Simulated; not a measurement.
# Sn4Co2, a composed functional: a self-consistent calculation at fixed positions

Program: an electronic-structure code (development build), plane waves with its own PAW datasets. The cell matches entry 1524261 of the Crystallography Open Database, at 1.003 times its volume per atom.

## Input

Lengths are in Å, energies in eV and positions fractional. Keys for the starting density, mixing and convergence are left out.

```yaml
crystal:
  lattice:
    - [-3.18572256, 3.18572256, 2.73126285]
    - [3.18572256, -3.18572256, 2.73126285]
    - [3.18572256, 3.18572256, -2.73126285]
  atoms:
    - { symbol: Sn, position: [0.658, 0.158, 0.816], spin: 0.0 }
    - { symbol: Sn, position: [0.158, 0.342, 0.5], spin: 0.0 }
    - { symbol: Sn, position: [0.342, 0.842, 0.184], spin: 0.0 }
    - { symbol: Sn, position: [0.842, 0.658, 0.5], spin: 0.0 }
    - { symbol: Co, position: [0.25, 0.25, 0.0], spin: 3.0 }
    - { symbol: Co, position: [0.75, 0.75, 0.0], spin: 3.0 }
kpoints:
  mp_grid: { grid: [4, 4, 4], shift: [0, 0, 0] }
magnetization:
  spin_polarized: true
scf:
  occupations: { method: gaussian, width: 0.1754 }
hamiltonian:
  pseudopotentials: { kind: paw }
  xc: { exchange: pbe, correlation: pbe, exx: { coeff: 0.132 } }
basis:
  ecutwfc: 420
```

## Result

- Free energy: -34353.7967 eV per cell, -5725.6328 eV per atom (its zero depends on the PAW datasets)
- Energy extrapolated to zero smearing: -34353.7926 eV per cell
- Valence electrons: 90
- k-points at the start of the run: 13
- Spin: collinear
- Total spin moment of the cell: about 2.6 μB

Electrons near each atom are the smooth valence density's integral over a sphere (radii in Å: Sn 1.40, Co 1.39). The spheres may overlap, only waves up to 11 Å⁻¹ are summed, and the values aren't ionic charges. The spin moments are the program's own, from other spheres that don't overlap.

| Atom | Electrons | Spin moment, μB |
|---|---|---|
| Sn 1 | 12.30 | 0.00 |
| Sn 2 | 12.31 | -0.03 |
| Sn 3 | 12.32 | -0.04 |
| Sn 4 | 12.31 | -0.03 |
| Co 5 | 16.64 | 1.48 |
| Co 6 | 16.64 | 1.48 |

Long-wave Fourier components of the smooth valence density, as its integral over the cell times exp(-iG·r), in electrons:

| h k l | d, Å | Re | Im |
|---|---|---|---|
| 0 0 1 | 4.505 | 16.7 | -0.01 |
| 1 -1 0 | 4.505 | 16.7 | 0.00 |
| 1 -1 1 | 3.186 | 12.3 | 0.01 |
| 1 -1 -1 | 3.186 | 12.3 | -0.01 |
| 1 1 -1 | 2.731 | 5.92 | 0.00 |
| 0 1 1 | 2.526 | 21.2 | -0.01 |
| 0 1 -2 | 2.526 | -21.2 | -0.01 |
| 1 0 1 | 2.526 | -21.2 | 0.01 |
| 1 0 -2 | 2.526 | 21.2 | 0.01 |
| 1 -2 0 | 2.526 | -21.2 | 0.02 |
| 1 -2 1 | 2.526 | 21.2 | 0.02 |
| 2 -1 0 | 2.526 | 21.2 | 0.02 |
| 2 -1 -1 | 2.526 | -21.2 | 0.02 |
| 0 2 -1 | 2.336 | -29.2 | 0.00 |

This state isn't known to be the ground state.
